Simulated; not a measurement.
# AgZr3, ωPBEh: a self-consistent calculation at fixed positions

Program: an electronic-structure code (development build), plane waves with its own PAW datasets. The cell matches entry 1509571 of the Crystallography Open Database, at 0.966 times its volume per atom.

## Input

Lengths are in Å, energies in eV and positions fractional. Keys for the starting density, mixing and convergence are left out.

```yaml
crystal:
  lattice:
    - [4.51394242, 0.0, 0.0]
    - [0.0, 4.51394242, 0.0]
    - [0.0, 0.0, 3.94055508]
  atoms:
    - { symbol: Ag, position: [0.0, 0.0, 0.0] }
    - { symbol: Zr, position: [0.5, 0.5, 0.0] }
    - { symbol: Zr, position: [0.0, 0.5, 0.5] }
    - { symbol: Zr, position: [0.5, 0.0, 0.5] }
kpoints:
  mp_grid: { grid: [2, 2, 3], shift: [0, 0, 0] }
magnetization:
  spin_polarized: false
scf:
  occupations: { method: fermi_dirac, width: 0.0276 }
hamiltonian:
  pseudopotentials: { kind: paw }
  xc: wpbeh
basis:
  ecutwfc: 420
```

## Result

The hybrid ran on the mesh above. Its free energy and density were then corrected to a 4×4×5 mesh, by adding the change that a PBE run showed between the two meshes.

- Free energy: -20144.9803 eV per cell, -5036.2451 eV per atom (its zero depends on the PAW datasets)
- Valence electrons: 55
- k-points at the start of the run: 6
- Spin: not polarised

Electrons near each atom are the smooth valence density's integral over a sphere (radii in Å: Ag 1.40, Zr 1.40). The spheres may overlap, only waves up to 11 Å⁻¹ are summed, and the values aren't ionic charges.

| Atom | Electrons |
|---|---|
| Ag 1 | 18.31 |
| Zr 2 | 10.21 |
| Zr 3 | 10.12 |
| Zr 4 | 10.12 |

Long-wave Fourier components of the smooth valence density, as its integral over the cell times exp(-iG·r), in electrons:

| h k l | d, Å | Re | Im |
|---|---|---|---|
| 0 1 0 | 4.514 | 7.14 | 0.00 |
| 1 0 0 | 4.514 | 7.14 | 0.00 |
| 0 0 1 | 3.941 | 7.15 | 0.00 |
| 1 1 0 | 3.192 | 6.93 | 0.00 |
| 1 -1 0 | 3.192 | 6.93 | 0.00 |
| 0 1 1 | 2.969 | 6.78 | 0.00 |
| 0 1 -1 | 2.969 | 6.78 | 0.00 |
| 1 0 1 | 2.969 | 6.78 | 0.00 |
| 1 0 -1 | 2.969 | 6.78 | 0.00 |
| 1 1 1 | 2.480 | 24.4 | 0.00 |
| 1 1 -1 | 2.480 | 24.4 | 0.00 |
| 1 -1 1 | 2.480 | 24.4 | 0.00 |
| 1 -1 -1 | 2.480 | 24.4 | 0.00 |
| 0 2 0 | 2.257 | 21.4 | 0.00 |

This state isn't known to be the ground state.
